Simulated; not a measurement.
# TlRb2NaF6, PBE: a self-consistent calculation at fixed positions

Program: an electronic-structure code (development build), plane waves with its own PAW datasets. The cell is a slab in vacuum. It was generated, and needn't be a real material.

## Input

Lengths are in Å, energies in eV and positions fractional. Keys for the starting density, mixing and convergence are left out.

```yaml
crystal:
  lattice:
    - [6.316196, 0.0, 0.0]
    - [3.050534, -5.597519, 0.0]
    - [0.0, 0.0, 20.78033226]
  atoms:
    - { symbol: Tl, position: [0.977837, 0.95579, 0.40904062] }
    - { symbol: Rb, position: [0.973981, 0.050581, 0.59095938] }
    - { symbol: Rb, position: [0.622201, 0.680055, 0.45918722] }
    - { symbol: Na, position: [0.304462, 0.343039, 0.5201215] }
    - { symbol: F, position: [0.502717, 0.963226, 0.58272299] }
    - { symbol: F, position: [0.958032, 0.537329, 0.58435074] }
    - { symbol: F, position: [0.135031, 0.660236, 0.46510971] }
    - { symbol: F, position: [0.680081, 0.101889, 0.45467914] }
    - { symbol: F, position: [0.104215, 0.150233, 0.46146299] }
    - { symbol: F, position: [0.499658, 0.511408, 0.585822] }
kpoints:
  mp_grid: { grid: [3, 3, 1], shift: [0.5, 0.5, 0.0] }
magnetization:
  spin_polarized: false
scf:
  occupations: { method: fermi_dirac, width: 0.0533 }
  lower_state_search: "off"
hamiltonian:
  pseudopotentials: { kind: paw }
  xc: pbe
efield:
  axis: 3
  dipole_correction: true
basis:
  ecutwfc: 420
```

## Result

- Free energy: -24316.2996 eV per cell, -2431.6300 eV per atom (its zero depends on the PAW datasets)
- Energy extrapolated to zero smearing: -24316.2090 eV per cell
- Valence electrons: 82
- k-points at the start of the run: 5
- Spin: not polarised

Electrons near each atom are the smooth valence density's integral over a sphere (radii in Å: Tl 1.40, Rb 1.40, Na 1.40, F 0.96). The spheres may overlap, only waves up to 11 Å⁻¹ are summed, and the values aren't ionic charges.

| Atom | Electrons |
|---|---|
| Tl 1 | 11.66 |
| Rb 2 | 7.43 |
| Rb 3 | 7.43 |
| Na 4 | 8.35 |
| F 5 | 6.51 |
| F 6 | 6.51 |
| F 7 | 6.71 |
| F 8 | 6.75 |
| F 9 | 6.68 |
| F 10 | 6.51 |

Long-wave Fourier components of the smooth valence density, as the integral over the cell of the density times exp(-iG·r), in electrons:

| h k l | d, Å | Re | Im |
|---|---|---|---|
| 0 0 1 | 20.780 | -73.9 | 2.33 |
| 0 0 2 | 10.390 | 52.4 | -3.01 |
| 0 0 3 | 6.927 | -24.8 | 0.93 |
| 0 1 0 | 5.598 | 8.18 | 0.14 |
| 1 0 0 | 5.546 | 9.34 | -1.46 |
| 1 1 0 | 5.456 | 5.58 | 7.23 |
| 0 1 1 | 5.405 | -4.29 | -6.44 |
| 0 1 -1 | 5.405 | -8.33 | 7.45 |
| 1 0 1 | 5.359 | -6.58 | -3.80 |
| 1 0 -1 | 5.359 | -8.47 | 8.29 |
| 1 1 1 | 5.277 | -0.69 | -12.5 |
| 1 1 -1 | 5.277 | -6.84 | -1.41 |
| 0 0 4 | 5.195 | -0.45 | 4.00 |
| 0 1 2 | 4.928 | -1.85 | 9.68 |

This state isn't known to be the ground state.
